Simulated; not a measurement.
# Cm2Cl6, r2SCAN +U: a self-consistent calculation at fixed positions

Program: an electronic-structure code (development build), plane waves with its own PAW datasets. The cell matches entry 4031518 of the Crystallography Open Database, at 1.020 times its volume per atom.

## Input

Lengths are in Å, energies in eV and positions fractional. Keys for the starting density, mixing and convergence are left out.

```yaml
crystal:
  lattice:
    - [3.711184, 6.427957, 0.0]
    - [-3.711184, 6.427957, 0.0]
    - [0.0, 0.0, 4.212279]
  atoms:
    - { symbol: Cm, position: [0.3333, 0.3334, 0.25], spin: 7.0 }
    - { symbol: Cm, position: [0.6666, 0.6667, 0.75], spin: 7.0 }
    - { symbol: Cl, position: [0.3882, 0.9136, 0.25], spin: 0.0 }
    - { symbol: Cl, position: [0.0864, 0.3018, 0.75], spin: 0.0 }
    - { symbol: Cl, position: [0.6982, 0.3882, 0.25], spin: 0.0 }
    - { symbol: Cl, position: [0.6118, 0.0864, 0.75], spin: 0.0 }
    - { symbol: Cl, position: [0.9136, 0.6982, 0.25], spin: 0.0 }
    - { symbol: Cl, position: [0.3018, 0.6118, 0.75], spin: 0.0 }
kpoints:
  mp_grid: { grid: [3, 3, 4], shift: [0.0, 0.0, 0.0] }
magnetization:
  spin_polarized: true
scf:
  occupations: { method: fermi_dirac }
hamiltonian:
  pseudopotentials: { kind: paw }
  xc: r2scan
  hubbard:
    projectors: all-electron-ortho-atomic
    sites:
      - { species: Cm, l: f, u_eff: 3.25 }
      - { species: Cl, l: p, u_eff: 0.0 }
    v: [{ species: [Cm, Cl], l: [f, p], v: 0.39, r_cut: 3.452 }]
basis:
  ecutwfc: 500
```

## Result

- Free energy: -38920.0026 eV per cell, -4865.0003 eV per atom (its zero depends on the PAW datasets)
- Energy extrapolated to zero smearing: -38920.0026 eV per cell
- Valence electrons: 78
- k-points at the start of the run: 15
- Spin: collinear
- Total spin moment of the cell: about 14.0 μB

Electrons near each atom are the smooth valence density's integral over a sphere (radii in Å: Cm 1.40, Cl 1.28). The spheres may overlap, only waves up to 11 Å⁻¹ are summed, and the values aren't ionic charges. The spin moments are the program's own, from other spheres that don't overlap.

| Atom | Electrons | Spin moment, μB |
|---|---|---|
| Cm 1 | 15.14 | 6.82 |
| Cm 2 | 15.14 | 6.82 |
| Cl 3 | 6.28 | -0.02 |
| Cl 4 | 6.28 | -0.02 |
| Cl 5 | 6.28 | -0.02 |
| Cl 6 | 6.28 | -0.02 |
| Cl 7 | 6.28 | -0.02 |
| Cl 8 | 6.28 | -0.02 |

Long-wave Fourier components of the smooth valence density, as its integral over the cell times exp(-iG·r), in electrons:

| h k l | d, Å | Re | Im |
|---|---|---|---|
| 0 1 0 | 6.428 | -17.7 | 0.00 |
| 1 0 0 | 6.428 | -17.7 | 0.00 |
| 1 1 0 | 6.428 | -17.7 | 0.00 |
| 1 -1 0 | 3.711 | 12.6 | 0.01 |
| 1 2 0 | 3.711 | 12.6 | -0.01 |
| 2 1 0 | 3.711 | 12.6 | 0.01 |
| 0 1 1 | 3.523 | -11.9 | 0.01 |
| 0 1 -1 | 3.523 | 11.9 | -0.01 |
| 1 0 1 | 3.523 | -11.9 | -0.01 |
| 1 0 -1 | 3.523 | 11.9 | 0.01 |
| 1 1 1 | 3.523 | 11.9 | 0.00 |
| 1 1 -1 | 3.523 | -11.9 | 0.00 |
| 0 2 0 | 3.214 | -11.2 | 0.01 |
| 2 0 0 | 3.214 | -11.2 | -0.01 |

This state isn't known to be the ground state. An open f shell has many self-consistent states, and a run often ends in a higher one.
